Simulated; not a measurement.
# SGe, r2SCAN: a self-consistent calculation at fixed positions

Program: an electronic-structure code (development build), plane waves with its own PAW datasets. The system is an isolated atom, molecule or cluster in a periodic box.

## Input

Lengths are in Å, energies in eV and positions fractional. Keys for the starting density, mixing and convergence are left out.

```yaml
crystal:
  lattice:
    - [11.60517, 0.0, 0.0]
    - [0.0, 10.122945, 0.0]
    - [0.0, 0.0, 13.915256]
  atoms:
    - { symbol: S, position: [0.797946, 0.91882, 0.55274] }
    - { symbol: Ge, position: [0.687057, 0.063909, 0.383715] }
kpoints:
  mp_grid: { grid: [1, 1, 1], shift: [0.0, 0.0, 0.0] }
magnetization:
  spin_polarized: false
scf:
  occupations: { method: fermi_dirac }
  lower_state_search: "off"
hamiltonian:
  pseudopotentials: { kind: paw }
  xc: r2scan
basis:
  ecutwfc: 500
```

## Result

- Free energy: -5203.4468 eV per cell, -2601.7234 eV per atom (its zero depends on the PAW datasets)
- Energy extrapolated to zero smearing: -5203.4282 eV per cell
- Valence electrons: 20
- k-points at the start of the run: 1
- Spin: not polarised

Electrons near each atom are the smooth valence density's integral over a sphere (radii in Å: S 1.32, Ge 1.40). The spheres may overlap, only waves up to 11 Å⁻¹ are summed, and the values aren't ionic charges.

| Atom | Electrons |
|---|---|
| S 1 | 4.82 |
| Ge 2 | 12.17 |

Long-wave Fourier components of the smooth valence density, as its integral over the cell times exp(-iG·r), in electrons:

| h k l | d, Å | Re | Im |
|---|---|---|---|
| 0 0 1 | 13.915 | -15.7 | -6.92 |
| 1 0 0 | 11.605 | -3.32 | 17.9 |
| 0 1 0 | 10.123 | 17.2 | -2.26 |
| 1 0 1 | 8.912 | 8.30 | -10.3 |
| 1 0 -1 | 8.912 | -4.09 | -17.9 |
| 0 1 1 | 8.186 | -17.6 | -5.14 |
| 0 1 -1 | 8.186 | -9.28 | 7.41 |
| 1 1 0 | 7.629 | -1.06 | 18.1 |
| 1 -1 0 | 7.629 | -5.10 | 12.7 |
| 0 0 2 | 6.958 | 5.67 | 9.20 |
| 1 1 1 | 6.689 | 7.65 | -14.5 |
| 1 1 -1 | 6.689 | -5.70 | -13.8 |
| 1 -1 1 | 6.689 | 7.61 | -2.89 |
| 1 -1 -1 | 6.689 | -1.58 | -17.1 |

This state isn't known to be the ground state.
